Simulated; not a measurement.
# Cs2YCl5BrNa, r2SCAN: a self-consistent calculation at fixed positions

Program: an electronic-structure code (development build), plane waves with its own PAW datasets. The cell is a crystal's, with a point defect. It was generated, and needn't be a real material.

## Input

Lengths are in Å, energies in eV and positions fractional. Keys for the starting density, mixing and convergence are left out.

```yaml
crystal:
  lattice:
    - [-0.053431, 5.554666, 5.50089]
    - [5.269879, 0.073323, 5.374136]
    - [5.364667, 5.522701, -0.021466]
  atoms:
    - { symbol: Cs, position: [0.233259, 0.237137, 0.256976] }
    - { symbol: Cs, position: [0.71163, 0.780829, 0.757846] }
    - { symbol: "Y", position: [0.002434, 0.002366, 0.992379] }
    - { symbol: Cl, position: [0.765632, 0.213147, 0.249705] }
    - { symbol: Br, position: [0.259597, 0.711954, 0.23342] }
    - { symbol: Cl, position: [0.249827, 0.752623, 0.765827] }
    - { symbol: Cl, position: [0.750831, 0.232867, 0.782341] }
    - { symbol: Cl, position: [0.267167, 0.241054, 0.744135] }
    - { symbol: Cl, position: [0.775377, 0.732633, 0.206776] }
    - { symbol: Na, position: [0.540563, 0.444989, 0.521559] }
kpoints:
  mp_grid: { grid: [3, 3, 3], shift: [0.0, 0.0, 0.5] }
magnetization:
  spin_polarized: false
scf:
  occupations: { method: fermi_dirac }
  lower_state_search: "off"
hamiltonian:
  pseudopotentials: { kind: paw }
  xc: r2scan
total_charge: -1
basis:
  ecutwfc: 500
```

## Result

- Free energy: -24946.9069 eV per cell, -2494.6907 eV per atom (its zero depends on the PAW datasets)
- Energy extrapolated to zero smearing: -24946.8046 eV per cell
- Valence electrons: 81
- k-points at the start of the run: 14
- Spin: not polarised

Electrons near each atom are the smooth valence density's integral over a sphere (radii in Å: Cs 1.40, Y 1.40, Cl 1.28, Br 1.40, Na 1.40). The spheres may overlap, only waves up to 11 Å⁻¹ are summed, and the values aren't ionic charges.

| Atom | Electrons |
|---|---|
| Cs 1 | 6.69 |
| Cs 2 | 6.70 |
| Y 3 | 9.07 |
| Cl 4 | 6.31 |
| Br 5 | 6.19 |
| Cl 6 | 6.30 |
| Cl 7 | 6.31 |
| Cl 8 | 6.27 |
| Cl 9 | 6.27 |
| Na 10 | 8.30 |

Long-wave Fourier components of the smooth valence density, as its integral over the cell times exp(-iG·r), in electrons:

| h k l | d, Å | Re | Im |
|---|---|---|---|
| 1 0 0 | 6.351 | 0.74 | 1.90 |
| 0 0 1 | 6.304 | 4.77 | 1.86 |
| 1 1 1 | 6.267 | 2.15 | 0.76 |
| 0 1 0 | 6.157 | 3.44 | -3.17 |
| 1 0 1 | 5.501 | 15.5 | -4.23 |
| 1 1 0 | 5.446 | 15.2 | 1.89 |
| 0 1 1 | 5.342 | 14.7 | 6.46 |
| 2 1 1 | 3.908 | 13.6 | -0.46 |
| 1 0 -1 | 3.867 | 12.9 | 3.57 |
| 1 1 2 | 3.848 | 13.8 | 1.87 |
| 0 1 -1 | 3.833 | 13.0 | 2.98 |
| 1 -1 0 | 3.817 | 12.4 | -0.97 |
| 1 2 1 | 3.762 | 12.1 | 1.59 |
| 2 0 1 | 3.324 | 0.34 | 4.03 |

This state isn't known to be the ground state.
